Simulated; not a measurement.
# Ta4Sb8Ir4, PBE: a self-consistent calculation at fixed positions

Program: an electronic-structure code (development build), plane waves with its own PAW datasets. The cell is a known structure type with other elements put in, then strained and with its atoms displaced. It was generated, and needn't be a real material.

## Input

Lengths are in Å, energies in eV and positions fractional. Keys for the starting density, mixing and convergence are left out.

```yaml
crystal:
  lattice:
    - [7.837818, -0.00512, 0.159167]
    - [-0.003935, 6.159858, -0.082634]
    - [-3.241624, -0.089569, 6.727486]
  atoms:
    - { symbol: Ta, position: [0.464358, 0.508062, 0.178016] }
    - { symbol: Ta, position: [0.494224, 0.968226, 0.293505] }
    - { symbol: Ta, position: [0.499289, 0.54088, 0.784759] }
    - { symbol: Ta, position: [0.49919, 0.978165, 0.713206] }
    - { symbol: Sb, position: [0.201817, 0.749455, 0.119623] }
    - { symbol: Sb, position: [0.7933, 0.250183, 0.379743] }
    - { symbol: Sb, position: [0.840835, 0.275714, 0.915218] }
    - { symbol: Sb, position: [0.187199, 0.721384, 0.578258] }
    - { symbol: Sb, position: [0.747172, 0.722033, 0.652822] }
    - { symbol: Sb, position: [0.25803, 0.230306, 0.869747] }
    - { symbol: Sb, position: [0.309592, 0.228522, 0.388351] }
    - { symbol: Sb, position: [0.755212, 0.737262, 0.146429] }
    - { symbol: Ir, position: [0.40554, 0.647317, 0.451359] }
    - { symbol: Ir, position: [0.600279, 0.121737, 0.04006] }
    - { symbol: Ir, position: [0.640755, 0.335855, 0.569625] }
    - { symbol: Ir, position: [0.396255, 0.843078, 0.953373] }
kpoints:
  mp_grid: { grid: [3, 3, 3], shift: [0.0, 0.5, 0.0] }
magnetization:
  spin_polarized: false
scf:
  occupations: { method: fermi_dirac }
  lower_state_search: "off"
hamiltonian:
  pseudopotentials: { kind: paw }
  xc: pbe
basis:
  ecutwfc: 420
```

## Result

- Free energy: -139333.0964 eV per cell, -8708.3185 eV per atom (its zero depends on the PAW datasets)
- Energy extrapolated to zero smearing: -139332.9418 eV per cell
- Valence electrons: 240
- k-points at the start of the run: 14
- Spin: not polarised

Electrons near each atom are the smooth valence density's integral over a sphere (radii in Å: Ta 1.40, Sb 1.40, Ir 1.40). The spheres may overlap, only waves up to 11 Å⁻¹ are summed, and the values aren't ionic charges.

| Atom | Electrons |
|---|---|
| Ta 1 | 11.84 |
| Ta 2 | 12.03 |
| Ta 3 | 11.88 |
| Ta 4 | 11.92 |
| Sb 5 | 13.85 |
| Sb 6 | 13.65 |
| Sb 7 | 13.31 |
| Sb 8 | 13.62 |
| Sb 9 | 13.48 |
| Sb 10 | 13.36 |
| Sb 11 | 13.62 |
| Sb 12 | 13.28 |
| Ir 13 | 17.23 |
| Ir 14 | 17.01 |
| Ir 15 | 16.92 |
| Ir 16 | 17.25 |

Long-wave Fourier components of the smooth valence density, as its integral over the cell times exp(-iG·r), in electrons:

| h k l | d, Å | Re | Im |
|---|---|---|---|
| 1 0 0 | 7.130 | -77.5 | -0.10 |
| 0 0 1 | 6.790 | 1.87 | -0.29 |
| 1 0 -1 | 6.430 | 4.77 | -2.06 |
| 0 1 0 | 6.158 | -1.98 | 8.13 |
| 1 -1 0 | 4.690 | -30.3 | 2.34 |
| 1 1 0 | 4.632 | 19.3 | -8.93 |
| 0 1 -1 | 4.624 | 17.7 | 4.04 |
| 0 1 1 | 4.502 | 22.2 | -3.53 |
| 1 1 -1 | 4.479 | -28.3 | -1.06 |
| 1 -1 -1 | 4.417 | -13.9 | 2.04 |
| 1 0 1 | 4.133 | -1.81 | 0.09 |
| 2 0 -1 | 3.892 | -2.17 | 1.33 |
| 1 0 -2 | 3.725 | -18.8 | -4.93 |
| 2 0 0 | 3.565 | -26.3 | 13.4 |

This state isn't known to be the ground state.
